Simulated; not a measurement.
# Pb2Sb2O4Cl2, a composed functional: a self-consistent calculation at fixed positions

Program: an electronic-structure code (development build), plane waves with its own PAW datasets. The cell is strained, with displaced atoms. It was generated, and needn't be a real material.

## Input

Lengths are in Å, energies in eV and positions fractional. Keys for the starting density, mixing and convergence are left out.

```yaml
crystal:
  lattice:
    - [5.628659, -0.008392, 0.008894]
    - [2.8235, -6.181456, 0.012597]
    - [-0.008648, 0.007252, -5.533133]
  atoms:
    - { symbol: Pb, position: [0.384192, 0.239774, 0.748268] }
    - { symbol: Pb, position: [0.615008, 0.761435, 0.246811] }
    - { symbol: Sb, position: [0.085847, 0.840286, 0.753145] }
    - { symbol: Sb, position: [0.908636, 0.161251, 0.250469] }
    - { symbol: O, position: [0.221848, 0.000686, 0.005294] }
    - { symbol: O, position: [0.786232, 0.006178, 0.500837] }
    - { symbol: O, position: [0.788017, 0.999504, 0.999215] }
    - { symbol: O, position: [0.22954, 0.003249, 0.505805] }
    - { symbol: Cl, position: [0.740803, 0.501634, 0.737328] }
    - { symbol: Cl, position: [0.257804, 0.487014, 0.247964] }
kpoints:
  mp_grid: { grid: [4, 3, 3], shift: [0.5, 0.0, 0.5] }
magnetization:
  spin_polarized: false
scf:
  occupations: { method: fermi_dirac }
  lower_state_search: "off"
hamiltonian:
  pseudopotentials: { kind: paw }
  xc: { exchange: { b88: 0.34, rpbe: 0.66 }, correlation: lyp }
basis:
  ecutwfc: 420
```

## Result

- Free energy: -41269.4333 eV per cell, -4126.9433 eV per atom (its zero depends on the PAW datasets)
- Energy extrapolated to zero smearing: -41269.4333 eV per cell
- Valence electrons: 96
- k-points at the start of the run: 18
- Spin: not polarised

Electrons near each atom are the smooth valence density's integral over a sphere (radii in Å: Pb 1.40, Sb 1.40, O 0.95, Cl 1.28). The spheres may overlap, only waves up to 11 Å⁻¹ are summed, and the values aren't ionic charges.

| Atom | Electrons |
|---|---|
| Pb 1 | 11.78 |
| Pb 2 | 11.77 |
| Sb 3 | 13.20 |
| Sb 4 | 13.23 |
| O 5 | 5.71 |
| O 6 | 5.73 |
| O 7 | 5.74 |
| O 8 | 5.68 |
| Cl 9 | 6.22 |
| Cl 10 | 6.22 |

Long-wave Fourier components of the smooth valence density, as its integral over the cell times exp(-iG·r), in electrons:

| h k l | d, Å | Re | Im |
|---|---|---|---|
| 0 1 0 | 6.177 | 25.7 | -0.86 |
| 0 0 1 | 5.533 | -0.08 | 0.06 |
| 1 1 0 | 5.128 | 10.4 | 0.04 |
| 1 0 0 | 5.116 | 7.73 | 0.12 |
| 0 1 -1 | 4.127 | 0.08 | 0.70 |
| 0 1 1 | 4.116 | 0.79 | 0.87 |
| 1 1 -1 | 3.768 | 12.9 | 0.14 |
| 1 0 -1 | 3.760 | -13.3 | -0.50 |
| 1 1 1 | 3.754 | -12.4 | 0.70 |
| 1 0 1 | 3.753 | 14.1 | -0.17 |
| 1 2 0 | 3.328 | 16.6 | -0.30 |
| 1 -1 0 | 3.319 | 14.3 | -0.08 |
| 0 2 0 | 3.089 | 2.64 | 0.17 |
| 1 2 -1 | 2.857 | 34.2 | 0.40 |

This state isn't known to be the ground state.
